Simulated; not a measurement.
# Te2KH, r2SCAN: a self-consistent calculation at fixed positions

Program: an electronic-structure code (development build), plane waves with its own PAW datasets. The cell is a known structure type with other elements put in, then strained and with its atoms displaced. It was generated, and needn't be a real material.

## Input

Lengths are in Å, energies in eV and positions fractional. Keys for the starting density, mixing and convergence are left out.

```yaml
crystal:
  lattice:
    - [2.053607, 3.67602, -0.090296]
    - [-1.997059, 3.643372, 0.065979]
    - [-0.301867, -2.465223, 7.282883]
  atoms:
    - { symbol: Te, position: [0.237653, 0.336228, 0.820251] }
    - { symbol: Te, position: [0.74054, 0.663892, 0.205717] }
    - { symbol: K, position: [0.441136, 0.483113, 0.484607] }
    - { symbol: H, position: [0.003521, 0.95795, 0.986644] }
kpoints:
  mp_grid: { grid: [5, 5, 3], shift: [0.5, 0.5, 0.5] }
magnetization:
  spin_polarized: false
scf:
  occupations: { method: fermi_dirac, width: 0.0113 }
  lower_state_search: "off"
hamiltonian:
  pseudopotentials: { kind: paw }
  xc: r2scan
basis:
  ecutwfc: 500
```

## Result

- Free energy: -15545.8507 eV per cell, -3886.4627 eV per atom (its zero depends on the PAW datasets)
- Energy extrapolated to zero smearing: -15545.8492 eV per cell
- Valence electrons: 42
- k-points at the start of the run: 38
- Spin: not polarised

Electrons near each atom are the smooth valence density's integral over a sphere (radii in Å: Te 1.40, K 1.40, H 0.66). The spheres may overlap, only waves up to 11 Å⁻¹ are summed, and the values aren't ionic charges.

| Atom | Electrons |
|---|---|
| Te 1 | 13.93 |
| Te 2 | 14.00 |
| K 3 | 7.95 |
| H 4 | 0.42 |

Long-wave Fourier components of the smooth valence density, as its integral over the cell times exp(-iG·r), in electrons:

| h k l | d, Å | Re | Im |
|---|---|---|---|
| 0 0 1 | 7.258 | 3.19 | -1.56 |
| 0 0 2 | 3.629 | -9.79 | 3.91 |
| 1 1 -1 | 3.612 | -1.03 | -1.54 |
| 0 1 0 | 3.506 | -16.0 | -0.42 |
| 1 0 0 | 3.475 | -4.41 | -2.00 |
| 1 1 0 | 3.462 | -12.4 | 1.52 |
| 1 0 -1 | 3.458 | -13.2 | -1.49 |
| 0 1 -1 | 3.284 | -13.7 | -1.42 |
| 1 1 -2 | 3.045 | 23.4 | 5.69 |
| 0 1 1 | 3.043 | 17.4 | 0.25 |
| 1 0 1 | 2.888 | 21.9 | 1.98 |
| 1 0 -2 | 2.858 | -15.7 | -3.68 |
| 1 1 1 | 2.793 | -17.1 | -2.15 |
| 0 1 -2 | 2.653 | -6.83 | -0.06 |

This state isn't known to be the ground state.
